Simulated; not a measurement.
# VB2Os2, r2SCAN: a self-consistent calculation at fixed positions

Program: an electronic-structure code (development build), plane waves with its own PAW datasets. The cell is a known structure type with other elements put in, then strained and with its atoms displaced. It was generated, and needn't be a real material.

## Input

Lengths are in Å, energies in eV and positions fractional. Keys for the starting density, mixing and convergence are left out.

```yaml
crystal:
  lattice:
    - [-0.010686, 3.571517, -0.059308]
    - [3.597124, -0.010686, -0.063488]
    - [1.867466, 1.849774, -4.267819]
  atoms:
    - { symbol: V, position: [0.978562, 0.991409, 0.015623] }
    - { symbol: B, position: [0.370763, 0.405849, 0.25642] }
    - { symbol: B, position: [0.641964, 0.588578, 0.733605] }
    - { symbol: Os, position: [0.789081, 0.258139, 0.497134] }
    - { symbol: Os, position: [0.234699, 0.718832, 0.486272] }
kpoints:
  mp_grid: { grid: [6, 6, 4], shift: [0.0, 0.0, 0.5] }
magnetization:
  spin_polarized: false
scf:
  occupations: { method: fermi_dirac, width: 0.0174 }
  lower_state_search: "off"
hamiltonian:
  pseudopotentials: { kind: paw }
  xc: r2scan
basis:
  ecutwfc: 500
```

## Result

- Free energy: -26021.9635 eV per cell, -5204.3927 eV per atom (its zero depends on the PAW datasets)
- Energy extrapolated to zero smearing: -26021.9620 eV per cell
- Valence electrons: 51
- k-points at the start of the run: 72
- Spin: not polarised

Electrons near each atom are the smooth valence density's integral over a sphere (radii in Å: V 1.40, B 1.15, Os 1.40). The spheres may overlap, only waves up to 11 Å⁻¹ are summed, and the values aren't ionic charges.

| Atom | Electrons |
|---|---|
| V 1 | 12.21 |
| B 2 | 3.86 |
| B 3 | 3.66 |
| Os 4 | 16.18 |
| Os 5 | 16.22 |

Long-wave Fourier components of the smooth valence density, as its integral over the cell times exp(-iG·r), in electrons:

| h k l | d, Å | Re | Im |
|---|---|---|---|
| 0 0 1 | 4.203 | -14.0 | -2.26 |
| 0 1 1 | 3.349 | 10.6 | -0.08 |
| 1 0 1 | 3.326 | 2.49 | 0.44 |
| 0 1 0 | 3.264 | 3.65 | 0.25 |
| 1 0 0 | 3.247 | 10.0 | 1.03 |
| 1 -1 0 | 2.542 | -5.64 | 2.72 |
| 1 1 1 | 2.525 | -4.90 | -0.03 |
| 0 1 2 | 2.249 | 5.49 | -1.24 |
| 1 0 2 | 2.240 | 10.7 | -0.27 |
| 1 1 2 | 2.212 | 17.2 | 1.09 |
| 1 -1 -1 | 2.176 | 17.1 | -1.18 |
| 1 -1 1 | 2.174 | 18.2 | -1.26 |
| 0 1 -1 | 2.173 | 8.17 | 0.94 |
| 1 0 -1 | 2.169 | 5.62 | 1.57 |

This state isn't known to be the ground state.
